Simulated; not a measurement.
# Rh2Sn2, revPBE: a self-consistent calculation at fixed positions

Program: an electronic-structure code (development build), plane waves with its own PAW datasets. The cell is a known structure type with other elements put in, at an estimated volume. It was generated, and needn't be a real material.

## Input

Lengths are in Å, energies in eV and positions fractional. Keys for the starting density, mixing and convergence are left out.

```yaml
crystal:
  lattice:
    - [4.045505, 0.0, 0.0]
    - [-2.022753, 3.503514, 0.0]
    - [0.0, 0.0, 5.366356]
  atoms:
    - { symbol: Rh, position: [0.0, 0.0, 0.0] }
    - { symbol: Rh, position: [0.0, 0.0, 0.5] }
    - { symbol: Sn, position: [0.3333, 0.6667, 0.25] }
    - { symbol: Sn, position: [0.6666, 0.3333, 0.75] }
kpoints:
  mp_grid: { grid: [5, 5, 4], shift: [0.0, 0.0, 0.0] }
magnetization:
  spin_polarized: false
scf:
  occupations: { method: fermi_dirac }
  lower_state_search: "off"
hamiltonian:
  pseudopotentials: { kind: paw }
  xc: revpbe
basis:
  ecutwfc: 420
```

## Result

- Free energy: -24878.5319 eV per cell, -6219.6330 eV per atom (its zero depends on the PAW datasets)
- Energy extrapolated to zero smearing: -24878.4903 eV per cell
- Valence electrons: 62
- k-points at the start of the run: 27
- Spin: not polarised

Electrons near each atom are the smooth valence density's integral over a sphere (radii in Å: Rh 1.40, Sn 1.40). The spheres may overlap, only waves up to 11 Å⁻¹ are summed, and the values aren't ionic charges.

| Atom | Electrons |
|---|---|
| Rh 1 | 16.47 |
| Rh 2 | 16.47 |
| Sn 3 | 12.38 |
| Sn 4 | 12.38 |

Long-wave Fourier components of the smooth valence density, as the integral over the cell of the density times exp(-iG·r), in electrons:

| h k l | d, Å | Re | Im |
|---|---|---|---|
| 0 1 0 | 3.503 | 14.9 | 0.00 |
| 1 -1 0 | 3.503 | 14.9 | 0.00 |
| 1 0 0 | 3.503 | 14.9 | 0.00 |
| 0 1 1 | 2.934 | 13.8 | 0.00 |
| 0 1 -1 | 2.934 | -13.8 | 0.00 |
| 1 -1 1 | 2.934 | 13.8 | 0.00 |
| 1 -1 -1 | 2.934 | -13.8 | 0.00 |
| 1 0 1 | 2.934 | -13.8 | 0.00 |
| 1 0 -1 | 2.934 | 13.8 | 0.00 |
| 0 0 2 | 2.683 | 4.58 | 0.00 |
| 0 1 2 | 2.130 | 20.3 | 0.00 |
| 0 1 -2 | 2.130 | 20.3 | 0.00 |
| 1 0 2 | 2.130 | 20.3 | 0.00 |
| 1 0 -2 | 2.130 | 20.3 | 0.00 |

This state isn't known to be the ground state.
